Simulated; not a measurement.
# K4Ge2As4, PBE0: a self-consistent calculation at fixed positions

Program: an electronic-structure code (development build), plane waves with its own PAW datasets. The cell matches entry 1008520 of the Crystallography Open Database, at 0.992 times its volume per atom.

## Input

Lengths are in Å, energies in eV and positions fractional. Keys for the starting density, mixing and convergence are left out.

```yaml
crystal:
  lattice:
    - [0.0, 0.0, 6.5297]
    - [6.627426, -3.504179, 3.26485]
    - [6.627426, 3.504179, -3.26485]
  atoms:
    - { symbol: K, position: [0.337, 0.0186, 0.6926] }
    - { symbol: K, position: [0.663, 0.9814, 0.3074] }
    - { symbol: K, position: [0.163, 0.6926, 0.0186] }
    - { symbol: K, position: [0.837, 0.3074, 0.9814] }
    - { symbol: Ge, position: [0.25, 0.5, 0.5] }
    - { symbol: Ge, position: [0.75, 0.5, 0.5] }
    - { symbol: As, position: [0.3269, 0.7761, 0.4299] }
    - { symbol: As, position: [0.6731, 0.2239, 0.5701] }
    - { symbol: As, position: [0.1731, 0.4299, 0.7761] }
    - { symbol: As, position: [0.8269, 0.5701, 0.2239] }
kpoints:
  mp_grid: { grid: [2, 2, 2], shift: [0, 0, 0] }
magnetization:
  spin_polarized: false
scf:
  occupations: { method: fermi_dirac }
hamiltonian:
  pseudopotentials: { kind: paw }
  xc: pbe0
basis:
  ecutwfc: 420
```

## Result

The hybrid ran on the mesh above. Its free energy and density were then corrected to a 4×3×3 mesh, by adding the change that a PBE run showed between the two meshes.

- Free energy: -34180.6690 eV per cell, -3418.0669 eV per atom (its zero depends on the PAW datasets)
- Valence electrons: 124
- k-points at the start of the run: 5
- Spin: not polarised

Electrons near each atom are the smooth valence density's integral over a sphere (radii in Å: K 1.40, Ge 1.40, As 1.40). The spheres may overlap, only waves up to 11 Å⁻¹ are summed, and the values aren't ionic charges.

| Atom | Electrons |
|---|---|
| K 1 | 7.81 |
| K 2 | 7.81 |
| K 3 | 7.81 |
| K 4 | 7.81 |
| Ge 5 | 13.09 |
| Ge 6 | 13.09 |
| As 7 | 14.14 |
| As 8 | 14.14 |
| As 9 | 14.14 |
| As 10 | 14.14 |

Long-wave Fourier components of the smooth valence density, as its integral over the cell times exp(-iG·r), in electrons:

| h k l | d, Å | Re | Im |
|---|---|---|---|
| 0 1 1 | 6.627 | 33.1 | 0.00 |
| 0 0 1 | 6.196 | -35.6 | 0.00 |
| 0 1 0 | 6.196 | -35.6 | 0.00 |
| 1 0 -2 | 3.876 | -19.7 | 0.00 |
| 1 1 1 | 3.876 | -19.7 | 0.00 |
| 1 2 0 | 3.876 | 19.7 | 0.00 |
| 1 -1 -1 | 3.876 | 19.7 | 0.00 |
| 0 1 2 | 3.737 | -24.7 | 0.00 |
| 0 2 1 | 3.737 | -24.7 | 0.00 |
| 0 1 -1 | 3.504 | -14.7 | 0.00 |
| 0 2 2 | 3.314 | -35.4 | 0.00 |
| 2 1 -1 | 3.265 | 44.8 | 0.00 |
| 0 0 2 | 3.098 | 15.2 | 0.00 |
| 0 2 0 | 3.098 | 15.2 | 0.00 |

This state isn't known to be the ground state.
